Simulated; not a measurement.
# B, r2SCAN: a self-consistent calculation at fixed positions

Program: an electronic-structure code (development build), plane waves with its own PAW datasets. The cell is a known structure type with other elements put in, at an estimated volume. It was generated, and needn't be a real material.

## Input

Lengths are in Å, energies in eV and positions fractional. Keys for the starting density, mixing and convergence are left out.

```yaml
crystal:
  lattice:
    - [0.0, 1.488287, 1.488287]
    - [1.488287, 0.0, 1.488287]
    - [1.488287, 1.488287, 0.0]
  atoms:
    - { symbol: B, position: [0.0, 0.0, 0.0] }
kpoints:
  mp_grid: { grid: [10, 10, 10], shift: [0.0, 0.0, 0.0] }
magnetization:
  spin_polarized: false
scf:
  occupations: { method: cold, width: 0.0814 }
  lower_state_search: "off"
hamiltonian:
  pseudopotentials: { kind: paw }
  xc: r2scan
basis:
  ecutwfc: 500
```

## Result

- Free energy: -155.0023 eV per cell, -155.0023 eV per atom (its zero depends on the PAW datasets)
- Energy extrapolated to zero smearing: -155.0021 eV per cell
- Valence electrons: 3
- k-points at the start of the run: 47
- Spin: not polarised

Electrons near each atom are the smooth valence density's integral over a sphere (radii in Å: B 1.15). The spheres may overlap, only waves up to 11 Å⁻¹ are summed, and the values aren't ionic charges.

| Atom | Electrons |
|---|---|
| B 1 | 2.99 |

Long-wave Fourier components of the smooth valence density, as its integral over the cell times exp(-iG·r), in electrons:

| h k l | d, Å | Re | Im |
|---|---|---|---|
| 0 0 1 | 1.718 | 0.18 | 0.00 |
| 0 1 0 | 1.718 | 0.18 | 0.00 |
| 1 0 0 | 1.718 | 0.18 | 0.00 |
| 1 1 1 | 1.718 | 0.18 | 0.00 |
| 1 2 1 | 1.052 | -0.05 | 0.00 |
| 2 1 1 | 1.052 | -0.05 | 0.00 |
| 0 1 -1 | 1.052 | -0.05 | 0.00 |
| 1 0 -1 | 1.052 | -0.05 | 0.00 |
| 1 1 2 | 1.052 | -0.05 | 0.00 |
| 1 -1 0 | 1.052 | -0.05 | 0.00 |
| 0 1 2 | 0.897 | -0.04 | 0.00 |
| 0 2 1 | 0.897 | -0.04 | 0.00 |
| 1 0 2 | 0.897 | -0.04 | 0.00 |
| 1 1 -1 | 0.897 | -0.04 | 0.00 |

This state isn't known to be the ground state.
